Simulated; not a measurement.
# Ba4Fe2W2O12, PBE +U: a self-consistent calculation at fixed positions

Program: an electronic-structure code (development build), plane waves with its own PAW datasets. The cell is a known structure type with other elements put in, at an estimated volume. It was generated, and needn't be a real material.

## Input

Lengths are in Å, energies in eV and positions fractional. Keys for the starting density, mixing and convergence are left out.

```yaml
crystal:
  lattice:
    - [4.03509902, 4.03509902, 8.07019804]
    - [8.07019804, 4.03509902, 4.03509902]
    - [4.03509902, 8.07019804, 4.03509902]
  atoms:
    - { symbol: Ba, position: [0.125, 0.125, 0.125] }
    - { symbol: Ba, position: [0.625, 0.625, 0.625] }
    - { symbol: Ba, position: [0.375, 0.375, 0.375] }
    - { symbol: Ba, position: [0.875, 0.875, 0.875] }
    - { symbol: Fe, position: [0.25, 0.25, 0.25], spin: 4.0 }
    - { symbol: Fe, position: [0.75, 0.75, 0.75], spin: -4.0 }
    - { symbol: W, position: [0.0, 0.0, 0.0], spin: 1.0 }
    - { symbol: W, position: [0.5, 0.5, 0.5], spin: -1.0 }
    - { symbol: O, position: [0.3784, 0.8648, 0.3784] }
    - { symbol: O, position: [0.8784, 0.3648, 0.8784] }
    - { symbol: O, position: [0.3784, 0.3784, 0.8648] }
    - { symbol: O, position: [0.8784, 0.8784, 0.3648] }
    - { symbol: O, position: [0.1216, 0.6352, 0.1216] }
    - { symbol: O, position: [0.6216, 0.1352, 0.6216] }
    - { symbol: O, position: [0.1216, 0.1216, 0.6352] }
    - { symbol: O, position: [0.6216, 0.6216, 0.1352] }
    - { symbol: O, position: [0.3648, 0.8784, 0.8784] }
    - { symbol: O, position: [0.8648, 0.3784, 0.3784] }
    - { symbol: O, position: [0.1352, 0.6216, 0.6216] }
    - { symbol: O, position: [0.6352, 0.1216, 0.1216] }
kpoints:
  mp_grid: { grid: [4, 4, 4], shift: [0.0, 0.0, 0.0] }
magnetization:
  spin_polarized: true
scf:
  occupations: { method: fermi_dirac }
hamiltonian:
  pseudopotentials: { kind: paw }
  xc: pbe
  hubbard:
    projectors: atomic
    sites:
      - { species: Fe, l: d, u_eff: 5.17 }
      - { species: W, l: d, u_eff: 0.88 }
basis:
  ecutwfc: 420
```

## Result

- Free energy: -60349.7015 eV per cell, -3017.4851 eV per atom (its zero depends on the PAW datasets)
- Energy extrapolated to zero smearing: -60349.7014 eV per cell
- Valence electrons: 172
- k-points at the start of the run: 36 (the crystal's symmetry wasn't imposed)
- Spin: collinear
- Total spin moment of the cell: about 0.0 μB

Electrons near each atom are the smooth valence density's integral over a sphere (radii in Å: Ba 1.40, Fe 1.40, W 1.40, O 0.95). The spheres may overlap, only waves up to 11 Å⁻¹ are summed, and the values aren't ionic charges. The spin moments are the program's own, from other spheres that don't overlap.

| Atom | Electrons | Spin moment, μB |
|---|---|---|
| Ba 1 | 7.42 | 0.00 |
| Ba 2 | 7.42 | 0.00 |
| Ba 3 | 7.42 | 0.00 |
| Ba 4 | 7.42 | 0.00 |
| Fe 5 | 15.64 | 3.43 |
| Fe 6 | 15.64 | -3.43 |
| W 7 | 13.20 | 0.00 |
| W 8 | 13.20 | 0.00 |
| O 9 | 5.74 | 0.02 |
| O 10 | 5.74 | -0.02 |
| O 11 | 5.73 | 0.02 |
| O 12 | 5.74 | -0.03 |
| O 13 | 5.74 | 0.02 |
| O 14 | 5.74 | -0.02 |
| O 15 | 5.73 | 0.02 |
| O 16 | 5.74 | -0.03 |
| O 17 | 5.73 | -0.02 |
| O 18 | 5.74 | 0.03 |
| O 19 | 5.73 | -0.02 |
| O 20 | 5.74 | 0.03 |

Long-wave Fourier components of the smooth valence density, as its integral over the cell times exp(-iG·r), in electrons:

| h k l | d, Å | Re | Im |
|---|---|---|---|
| 0 0 1 | 4.867 | 0.00 | 0.03 |
| 1 0 0 | 4.867 | 0.00 | -0.03 |
| 0 1 1 | 4.659 | -3.94 | 0.00 |
| 1 0 1 | 4.659 | -3.97 | 0.00 |
| 1 1 0 | 4.659 | -3.94 | 0.00 |
| 2 2 2 | 4.659 | -3.91 | 0.00 |
| 1 1 2 | 4.035 | 43.9 | 0.00 |
| 1 2 1 | 4.035 | 43.9 | 0.00 |
| 2 1 1 | 4.035 | 43.9 | 0.00 |
| 1 2 2 | 3.703 | 0.00 | -0.03 |
| 2 2 1 | 3.703 | 0.00 | 0.03 |
| 2 2 3 | 3.106 | 0.00 | -0.04 |
| 3 2 2 | 3.106 | 0.00 | 0.04 |
| 0 1 -1 | 2.853 | 30.6 | 0.00 |

This state isn't known to be the ground state.
